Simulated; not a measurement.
# O4SmClBi2, PBE: a self-consistent calculation at fixed positions

Program: an electronic-structure code (development build), plane waves with its own PAW datasets. The cell is disordered. It was generated, and needn't be a real material.

## Input

Lengths are in Å, energies in eV and positions fractional. Keys for the starting density, mixing and convergence are left out.

```yaml
crystal:
  lattice:
    - [5.923991, -0.256264, 0.220297]
    - [-1.584977, 4.530598, 1.118916]
    - [-0.837175, -0.124157, 5.4825]
  atoms:
    - { symbol: O, position: [0.525829, 0.59879, 0.765482] }
    - { symbol: O, position: [0.774328, 0.099811, 0.393456] }
    - { symbol: O, position: [0.983958, 0.492099, 0.546138] }
    - { symbol: O, position: [0.697788, 0.065681, 0.728922] }
    - { symbol: Sm, position: [0.228855, 0.082537, 0.598662] }
    - { symbol: Cl, position: [0.768981, 0.586326, 0.213457] }
    - { symbol: Bi, position: [0.409613, 0.815997, 0.182698] }
    - { symbol: Bi, position: [0.009364, 0.321561, 0.008585] }
kpoints:
  mp_grid: { grid: [3, 4, 4], shift: [0.0, 0.0, 0.0] }
magnetization:
  spin_polarized: false
scf:
  occupations: { method: fermi_dirac }
  lower_state_search: "off"
hamiltonian:
  pseudopotentials: { kind: paw }
  xc: pbe
basis:
  ecutwfc: 420
```

## Result

- Free energy: -36372.1923 eV per cell, -4546.5240 eV per atom (its zero depends on the PAW datasets)
- Energy extrapolated to zero smearing: -36371.7171 eV per cell
- Valence electrons: 77
- k-points at the start of the run: 26
- Spin: not polarised

Electrons near each atom are the smooth valence density's integral over a sphere (radii in Å: O 0.95, Sm 1.40, Cl 1.28, Bi 1.40). The spheres may overlap, only waves up to 11 Å⁻¹ are summed, and the values aren't ionic charges.

| Atom | Electrons |
|---|---|
| O 1 | 5.29 |
| O 2 | 5.41 |
| O 3 | 5.39 |
| O 4 | 5.30 |
| Sm 5 | 13.53 |
| Cl 6 | 6.16 |
| Bi 7 | 12.70 |
| Bi 8 | 12.69 |

Long-wave Fourier components of the smooth valence density, as its integral over the cell times exp(-iG·r), in electrons:

| h k l | d, Å | Re | Im |
|---|---|---|---|
| 1 0 0 | 5.551 | 3.26 | -2.02 |
| 0 0 1 | 5.366 | -2.11 | -0.40 |
| 0 1 0 | 4.490 | 4.70 | -5.22 |
| 1 -1 0 | 4.263 | -10.1 | 12.5 |
| 0 1 1 | 3.912 | 0.04 | 4.90 |
| 1 0 -1 | 3.910 | -3.47 | 0.23 |
| 1 0 1 | 3.808 | 2.65 | 3.43 |
| 1 -1 -1 | 3.807 | -7.53 | 2.88 |
| 0 1 -1 | 3.111 | -17.0 | 0.99 |
| 1 1 0 | 3.028 | -5.81 | -21.8 |
| 1 -1 1 | 3.008 | -0.34 | 19.6 |
| 2 -1 0 | 2.825 | -11.8 | -4.62 |
| 1 1 1 | 2.810 | -3.17 | -6.81 |
| 2 0 0 | 2.776 | 0.07 | 2.49 |

This state isn't known to be the ground state.
